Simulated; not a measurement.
# ZnO6W, r2SCAN: a self-consistent calculation at fixed positions

Program: an electronic-structure code (development build), plane waves with its own PAW datasets. The system is an isolated atom, molecule or cluster in a periodic box.

## Input

Lengths are in Å, energies in eV and positions fractional. Keys for the starting density, mixing and convergence are left out.

```yaml
crystal:
  lattice:
    - [12.454017, 0.0, 0.0]
    - [0.0, 12.028364, 0.0]
    - [0.0, 0.0, 12.213084]
  atoms:
    - { symbol: Zn, position: [0.44571227, 0.469710187, 0.522550296] }
    - { symbol: O, position: [0.353978719, 0.396968793, 0.596154327] }
    - { symbol: O, position: [0.492201649, 0.528418267, 0.639038195] }
    - { symbol: O, position: [0.533319279, 0.366505104, 0.535132861] }
    - { symbol: O, position: [0.535809886, 0.542879687, 0.449848809] }
    - { symbol: O, position: [0.35665812, 0.576538514, 0.510195501] }
    - { symbol: O, position: [0.398432882, 0.41383815, 0.406525115] }
    - { symbol: W, position: [0.646021281, 0.633494896, 0.360961805] }
kpoints:
  mp_grid: { grid: [1, 1, 1], shift: [0.0, 0.0, 0.0] }
magnetization:
  spin_polarized: false
scf:
  occupations: { method: fermi_dirac }
  lower_state_search: "off"
hamiltonian:
  pseudopotentials: { kind: paw }
  xc: r2scan
basis:
  ecutwfc: 500
```

## Result

- Free energy: -17097.6906 eV per cell, -2137.2113 eV per atom (its zero depends on the PAW datasets)
- Energy extrapolated to zero smearing: -17097.4566 eV per cell
- Valence electrons: 62
- k-points at the start of the run: 1
- Spin: not polarised

Electrons near each atom are the smooth valence density's integral over a sphere (radii in Å: Zn 1.40, O 0.95, W 1.40). The spheres may overlap, only waves up to 11 Å⁻¹ are summed, and the values aren't ionic charges.

| Atom | Electrons |
|---|---|
| Zn 1 | 15.97 |
| O 2 | 5.35 |
| O 3 | 5.40 |
| O 4 | 5.43 |
| O 5 | 5.60 |
| O 6 | 5.39 |
| O 7 | 5.41 |
| W 8 | 11.75 |

Long-wave Fourier components of the smooth valence density, as its integral over the cell times exp(-iG·r), in electrons:

| h k l | d, Å | Re | Im |
|---|---|---|---|
| 1 0 0 | 12.454 | -48.6 | -4.40 |
| 0 0 1 | 12.213 | -50.9 | -3.67 |
| 0 1 0 | 12.028 | -50.7 | 1.61 |
| 1 0 1 | 8.720 | 49.7 | 7.12 |
| 1 0 -1 | 8.720 | 31.2 | 5.73 |
| 1 1 0 | 8.652 | 30.8 | 7.01 |
| 1 -1 0 | 8.652 | 50.2 | 5.10 |
| 0 1 1 | 8.570 | 50.1 | 2.05 |
| 0 1 -1 | 8.570 | 34.2 | -0.08 |
| 1 1 1 | 7.060 | -39.0 | -3.78 |
| 1 1 -1 | 7.060 | -16.7 | -15.3 |
| 1 -1 1 | 7.060 | -41.9 | -8.84 |
| 1 -1 -1 | 7.060 | -38.6 | -0.29 |
| 2 0 0 | 6.227 | 20.1 | 7.64 |

This state isn't known to be the ground state.
